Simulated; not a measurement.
# KCrF6Cs2, a composed functional: a self-consistent calculation at fixed positions

Program: an electronic-structure code (development build), plane waves with its own PAW datasets. The cell is strained, with displaced atoms. It was generated, and needn't be a real material.

## Input

Lengths are in Å, energies in eV and positions fractional. Keys for the starting density, mixing and convergence are left out.

```yaml
crystal:
  lattice:
    - [0.018753, 4.537359, 4.669264]
    - [4.519691, 0.057809, 4.630209]
    - [4.620444, 4.599057, -0.042944]
  atoms:
    - { symbol: K, position: [0.502069, 0.501494, 0.487974] }
    - { symbol: Cr, position: [0.004707, 0.995424, 0.991208] }
    - { symbol: F, position: [0.784916, 0.20617, 0.2149] }
    - { symbol: F, position: [0.211927, 0.780175, 0.226741] }
    - { symbol: F, position: [0.214224, 0.77863, 0.805793] }
    - { symbol: F, position: [0.778517, 0.225026, 0.773741] }
    - { symbol: F, position: [0.203985, 0.221605, 0.786995] }
    - { symbol: F, position: [0.780398, 0.787477, 0.205434] }
    - { symbol: Cs, position: [0.255905, 0.243662, 0.250763] }
    - { symbol: Cs, position: [0.742822, 0.762185, 0.75751] }
kpoints:
  mp_grid: { grid: [4, 4, 4], shift: [0.5, 0.5, 0.0] }
magnetization:
  spin_polarized: false
scf:
  occupations: { method: fermi_dirac }
  lower_state_search: "off"
hamiltonian:
  pseudopotentials: { kind: paw }
  xc: { exchange: { b88: 0.73, rpbe: 0.27 }, correlation: pbesol }
basis:
  ecutwfc: 420
```

## Result

- Free energy: -21213.5774 eV per cell, -2121.3577 eV per atom (its zero depends on the PAW datasets)
- Energy extrapolated to zero smearing: -21213.3721 eV per cell
- Valence electrons: 83
- k-points at the start of the run: 32
- Spin: not polarised

Electrons near each atom are the smooth valence density's integral over a sphere (radii in Å: K 1.40, Cr 1.40, F 0.96, Cs 1.40). The spheres may overlap, only waves up to 11 Å⁻¹ are summed, and the values aren't ionic charges.

| Atom | Electrons |
|---|---|
| K 1 | 7.88 |
| Cr 2 | 13.89 |
| F 3 | 6.70 |
| F 4 | 6.70 |
| F 5 | 6.73 |
| F 6 | 6.69 |
| F 7 | 6.69 |
| F 8 | 6.69 |
| Cs 9 | 6.70 |
| Cs 10 | 6.70 |

Long-wave Fourier components of the smooth valence density, as its integral over the cell times exp(-iG·r), in electrons:

| h k l | d, Å | Re | Im |
|---|---|---|---|
| 0 0 1 | 5.379 | 14.0 | -0.11 |
| 1 1 1 | 5.313 | 12.9 | 0.33 |
| 1 0 0 | 5.281 | 13.0 | 0.04 |
| 0 1 0 | 5.222 | 13.3 | 0.39 |
| 1 1 0 | 4.671 | 21.3 | 0.59 |
| 0 1 1 | 4.559 | 21.7 | 1.75 |
| 1 0 1 | 4.538 | 20.7 | 0.73 |
| 1 0 -1 | 3.292 | 13.6 | -1.67 |
| 1 1 2 | 3.259 | 12.9 | 2.73 |
| 0 1 -1 | 3.256 | 12.2 | 1.34 |
| 2 1 1 | 3.254 | 12.5 | -1.36 |
| 1 2 1 | 3.234 | 12.8 | 0.08 |
| 1 -1 0 | 3.175 | 12.1 | 0.43 |
| 1 1 -1 | 2.824 | 1.25 | 0.35 |

This state isn't known to be the ground state.
